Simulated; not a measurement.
# Eu2N2, PBE +U: a self-consistent calculation at fixed positions

Program: an electronic-structure code (development build), plane waves with its own PAW datasets. The cell is a known structure type with other elements put in, at an estimated volume. It was generated, and needn't be a real material.

## Input

Lengths are in Å, energies in eV and positions fractional. Keys for the starting density, mixing and convergence are left out.

```yaml
crystal:
  lattice:
    - [4.88151172, 2.44075586, 2.44075586]
    - [2.44075586, 4.88151172, 2.44075586]
    - [2.44075586, 2.44075586, 4.88151172]
  atoms:
    - { symbol: Eu, position: [0.0, 0.0, 0.0], spin: 6.0 }
    - { symbol: Eu, position: [0.5, 0.5, 0.5], spin: 6.0 }
    - { symbol: "N", position: [0.25, 0.25, 0.25] }
    - { symbol: "N", position: [0.75, 0.75, 0.75] }
kpoints:
  mp_grid: { grid: [6, 6, 6], shift: [0.5, 0.5, 0.5] }
magnetization:
  spin_polarized: true
scf:
  occupations: { method: fermi_dirac, width: 0.0968 }
hamiltonian:
  pseudopotentials: { kind: paw }
  xc: pbe
  hubbard:
    projectors: all-electron-ortho-atomic
    sites: [{ species: Eu, l: f, u_eff: 2.71 }]
basis:
  ecutwfc: 420
```

## Result

- Free energy: -18303.2345 eV per cell, -4575.8086 eV per atom (its zero depends on the PAW datasets)
- Energy extrapolated to zero smearing: -18303.2036 eV per cell
- Valence electrons: 44
- k-points at the start of the run: 108 (the crystal's symmetry wasn't imposed)
- Spin: collinear
- Total spin moment of the cell: about 12.0 μB

Electrons near each atom are the smooth valence density's integral over a sphere (radii in Å: Eu 1.40, N 1.02). The spheres may overlap, only waves up to 11 Å⁻¹ are summed, and the values aren't ionic charges. The spin moments are the program's own, from other spheres that don't overlap.

| Atom | Electrons | Spin moment, μB |
|---|---|---|
| Eu 1 | 14.94 | 6.04 |
| Eu 2 | 14.95 | 6.04 |
| N 3 | 4.85 | -0.29 |
| N 4 | 4.85 | -0.29 |

Long-wave Fourier components of the smooth valence density, as its integral over the cell times exp(-iG·r), in electrons:

| h k l | d, Å | Re | Im |
|---|---|---|---|
| 0 1 1 | 2.818 | 11.5 | 0.00 |
| 1 0 1 | 2.818 | 11.5 | 0.00 |
| 1 1 0 | 2.818 | 11.5 | 0.00 |
| 2 2 2 | 2.818 | 11.5 | 0.00 |
| 1 1 2 | 2.441 | 21.2 | 0.00 |
| 1 2 1 | 2.441 | 21.2 | 0.00 |
| 2 1 1 | 2.441 | 21.2 | 0.00 |
| 3 3 3 | 1.879 | -0.03 | 0.00 |
| 0 1 -1 | 1.726 | 11.8 | 0.00 |
| 2 3 3 | 1.726 | 11.8 | 0.00 |
| 1 0 -1 | 1.726 | 11.8 | 0.00 |
| 1 -1 0 | 1.726 | 11.8 | 0.00 |
| 3 2 3 | 1.726 | 11.8 | 0.00 |
| 3 3 2 | 1.726 | 11.8 | 0.00 |

This state isn't known to be the ground state.
